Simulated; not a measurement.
# BaMoO8P2, PBE +U: a self-consistent calculation at fixed positions

Program: an electronic-structure code (development build), plane waves with its own PAW datasets. The cell is a crystal's, with a point defect. It was generated, and needn't be a real material.

## Input

Lengths are in Å, energies in eV and positions fractional. Keys for the starting density, mixing and convergence are left out.

```yaml
crystal:
  lattice:
    - [4.059821, 2.604247, -0.05822]
    - [4.048689, -2.58692, -0.044741]
    - [0.740581, 0.021273, -7.731458]
  atoms:
    - { symbol: Ba, position: [0.959523, 0.007156, 0.023432] }
    - { symbol: Mo, position: [0.99526, 0.98142, 0.512223] }
    - { symbol: O, position: [0.636139, 0.637085, 0.728474] }
    - { symbol: P, position: [0.378326, 0.340567, 0.283208] }
    - { symbol: O, position: [0.27982, 0.78017, 0.682054] }
    - { symbol: O, position: [0.18688, 0.738948, 0.302132] }
    - { symbol: O, position: [0.778609, 0.201151, 0.317871] }
    - { symbol: O, position: [0.712502, 0.305979, 0.692626] }
    - { symbol: O, position: [0.758879, 0.777417, 0.554002] }
    - { symbol: O, position: [0.25427, 0.215245, 0.437099] }
    - { symbol: P, position: [0.713496, 0.671697, 0.894059] }
    - { symbol: O, position: [0.293, 0.338345, 0.110554] }
kpoints:
  mp_grid: { grid: [4, 4, 3], shift: [0.5, 0.0, 0.5] }
magnetization:
  spin_polarized: false
scf:
  occupations: { method: fermi_dirac }
  lower_state_search: "off"
hamiltonian:
  pseudopotentials: { kind: paw }
  xc: pbe
  hubbard:
    projectors: all-electron-ortho-atomic
    sites: [{ species: Mo, l: d, u_eff: 1.3 }]
basis:
  ecutwfc: 420
```

## Result

- Free energy: -16945.1131 eV per cell, -1412.0928 eV per atom (its zero depends on the PAW datasets)
- Energy extrapolated to zero smearing: -16945.0915 eV per cell
- Valence electrons: 82
- k-points at the start of the run: 24
- Spin: not polarised

Electrons near each atom are the smooth valence density's integral over a sphere (radii in Å: Ba 1.40, Mo 1.40, O 0.95, P 1.39). The spheres may overlap, only waves up to 11 Å⁻¹ are summed, and the values aren't ionic charges.

| Atom | Electrons |
|---|---|
| Ba 1 | 7.50 |
| Mo 2 | 13.66 |
| O 3 | 6.05 |
| P 4 | 8.79 |
| O 5 | 5.66 |
| O 6 | 5.79 |
| O 7 | 5.81 |
| O 8 | 5.61 |
| O 9 | 5.71 |
| O 10 | 5.99 |
| P 11 | 6.39 |
| O 12 | 5.95 |

Eigenvalues of the Hubbard occupation matrices (for one spin):

- Mo 2 4d: 0.36 0.37 0.40 0.41 0.51

Long-wave Fourier components of the smooth valence density, as its integral over the cell times exp(-iG·r), in electrons:

| h k l | d, Å | Re | Im |
|---|---|---|---|
| 0 0 1 | 7.721 | -17.5 | -0.09 |
| 1 0 0 | 4.372 | 9.19 | 1.62 |
| 0 1 0 | 4.357 | 9.17 | 1.01 |
| 1 1 0 | 4.031 | 17.2 | 2.92 |
| 1 0 1 | 3.911 | -18.9 | -6.49 |
| 0 1 1 | 3.886 | -21.8 | -5.75 |
| 0 0 2 | 3.861 | 1.86 | -5.25 |
| 1 1 1 | 3.743 | 8.02 | 2.13 |
| 0 1 -1 | 3.710 | 4.12 | -0.28 |
| 1 0 -1 | 3.706 | 7.52 | 4.13 |
| 1 1 -1 | 3.425 | -19.3 | 0.03 |
| 1 0 2 | 2.989 | 13.4 | 0.66 |
| 0 1 2 | 2.970 | 17.3 | -0.46 |
| 1 1 2 | 2.952 | -6.91 | 3.20 |

This state isn't known to be the ground state.
